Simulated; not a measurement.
# P6Zn6Pr2, a composed functional +U: a self-consistent calculation at fixed positions

Program: an electronic-structure code (development build), plane waves with its own PAW datasets. The cell is strained, with displaced atoms. It was generated, and needn't be a real material.

## Input

Lengths are in Å, energies in eV and positions fractional. Keys for the starting density, mixing and convergence are left out.

```yaml
crystal:
  lattice:
    - [2.036572, 3.369756, -0.123297]
    - [-2.061444, 3.384116, -0.090253]
    - [-0.163193, -0.608895, 20.424455]
  atoms:
    - { symbol: P, position: [0.314397, 0.362565, 0.57743] }
    - { symbol: P, position: [0.671577, 0.712553, 0.081974] }
    - { symbol: P, position: [0.400348, 0.260739, 0.914529] }
    - { symbol: P, position: [0.690167, 0.685038, 0.413385] }
    - { symbol: Zn, position: [0.325909, 0.297642, 0.125947] }
    - { symbol: Zn, position: [0.649466, 0.703805, 0.631923] }
    - { symbol: Zn, position: [0.357732, 0.33686, 0.370024] }
    - { symbol: Zn, position: [0.65676, 0.657901, 0.87014] }
    - { symbol: Zn, position: [0.359853, 0.3277, 0.736751] }
    - { symbol: Zn, position: [0.621574, 0.708551, 0.23993] }
    - { symbol: P, position: [0.293333, 0.348157, 0.248524] }
    - { symbol: P, position: [0.606381, 0.65042, 0.740323] }
    - { symbol: Pr, position: [0.005724, 0.015548, 0.996321] }
    - { symbol: Pr, position: [0.007998, 0.003031, 0.500681] }
kpoints:
  mp_grid: { grid: [5, 5, 1], shift: [0.0, 0.0, 0.0] }
magnetization:
  spin_polarized: false
scf:
  occupations: { method: fermi_dirac }
hamiltonian:
  pseudopotentials: { kind: paw }
  xc: { exchange: pbe, correlation: pbe }
  hubbard:
    projectors: all-electron-ortho-atomic
    sites: [{ species: Pr, l: f, u: 7.26, j: 0.79 }]
basis:
  ecutwfc: 420
```

## Result

- Free energy: -38317.4222 eV per cell, -2736.9587 eV per atom (its zero depends on the PAW datasets)
- Energy extrapolated to zero smearing: -38317.4039 eV per cell
- Valence electrons: 128
- k-points at the start of the run: 13
- Spin: not polarised

Electrons near each atom are the smooth valence density's integral over a sphere (radii in Å: P 1.39, Zn 1.40, Pr 1.40). The spheres may overlap, only waves up to 11 Å⁻¹ are summed, and the values aren't ionic charges.

| Atom | Electrons |
|---|---|
| P 1 | 4.70 |
| P 2 | 4.69 |
| P 3 | 4.73 |
| P 4 | 4.65 |
| Zn 5 | 11.31 |
| Zn 6 | 11.34 |
| Zn 7 | 11.26 |
| Zn 8 | 11.25 |
| Zn 9 | 11.67 |
| Zn 10 | 11.42 |
| P 11 | 4.70 |
| P 12 | 5.07 |
| Pr 13 | 10.48 |
| Pr 14 | 10.48 |

Eigenvalues of the Hubbard occupation matrices (for one spin):

- Pr 13 4f: 0.01 0.01 0.01 0.02 0.03 0.03 0.99
- Pr 14 4f: 0.01 0.01 0.01 0.02 0.02 0.04 0.99

Long-wave Fourier components of the smooth valence density, as its integral over the cell times exp(-iG·r), in electrons:

| h k l | d, Å | Re | Im |
|---|---|---|---|
| 0 0 1 | 20.393 | -0.22 | 0.46 |
| 0 0 2 | 10.197 | -1.52 | -3.18 |
| 0 0 3 | 6.798 | 1.82 | 0.15 |
| 0 0 4 | 5.098 | -2.55 | 6.61 |
| 0 0 5 | 4.079 | -3.37 | -0.07 |
| 0 1 0 | 3.514 | -14.1 | 0.17 |
| 1 0 0 | 3.490 | -26.6 | -1.58 |
| 0 1 -1 | 3.474 | 8.07 | 0.74 |
| 1 0 -1 | 3.466 | 8.53 | 2.26 |
| 0 1 1 | 3.453 | -4.88 | -3.21 |
| 1 0 1 | 3.414 | -8.06 | -0.09 |
| 0 0 6 | 3.399 | -11.0 | -8.99 |
| 1 1 0 | 3.372 | -20.2 | -1.22 |
| 1 1 -1 | 3.360 | -7.73 | -6.88 |

This state isn't known to be the ground state.
